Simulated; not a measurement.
# Ir, r2SCAN: a self-consistent calculation at fixed positions

Program: an electronic-structure code (development build), plane waves with its own PAW datasets. The system is an isolated atom, molecule or cluster in a periodic box.

## Input

Lengths are in Å, energies in eV and positions fractional. Keys for the starting density, mixing and convergence are left out.

```yaml
crystal:
  lattice:
    - [9.097841, 0.0, 0.0]
    - [0.0, 9.097841, 0.0]
    - [0.0, 0.0, 9.097841]
  atoms:
    - { symbol: Ir, position: [0.5, 0.5, 0.5], spin: 3.0 }
kpoints:
  mp_grid: { grid: [1, 1, 1], shift: [0.0, 0.0, 0.0] }
magnetization:
  spin_polarized: true
scf:
  occupations: { method: fermi_dirac }
hamiltonian:
  pseudopotentials: { kind: paw }
  xc: r2scan
basis:
  ecutwfc: 500
```

## Result

- Free energy: -11941.6074 eV per cell, -11941.6074 eV per atom (its zero depends on the PAW datasets)
- Energy extrapolated to zero smearing: -11941.6012 eV per cell
- Valence electrons: 17
- k-points at the start of the run: 1 (the crystal's symmetry wasn't imposed)
- Spin: collinear
- Total spin moment of the cell: about 3.0 μB

Electrons near each atom are the smooth valence density's integral over a sphere (radii in Å: Ir 1.40). The spheres may overlap, only waves up to 11 Å⁻¹ are summed, and the values aren't ionic charges. The spin moments are the program's own, from other spheres that don't overlap.

| Atom | Electrons | Spin moment, μB |
|---|---|---|
| Ir 1 | 15.26 | 3.00 |

Long-wave Fourier components of the smooth valence density, as its integral over the cell times exp(-iG·r), in electrons:

| h k l | d, Å | Re | Im |
|---|---|---|---|
| 0 0 1 | 9.098 | -15.9 | 0.00 |
| 0 1 0 | 9.098 | -15.9 | 0.00 |
| 1 0 0 | 9.098 | -15.9 | 0.00 |
| 0 1 1 | 6.433 | 15.0 | 0.00 |
| 0 1 -1 | 6.433 | 14.8 | 0.00 |
| 1 0 1 | 6.433 | 15.0 | 0.00 |
| 1 0 -1 | 6.433 | 14.8 | 0.00 |
| 1 1 0 | 6.433 | 15.0 | 0.00 |
| 1 -1 0 | 6.433 | 14.8 | 0.00 |
| 1 1 1 | 5.253 | -14.2 | 0.00 |
| 1 1 -1 | 5.253 | -13.9 | 0.00 |
| 1 -1 1 | 5.253 | -13.9 | 0.00 |
| 1 -1 -1 | 5.253 | -13.9 | 0.00 |
| 0 0 2 | 4.549 | 13.2 | 0.00 |

This state isn't known to be the ground state.
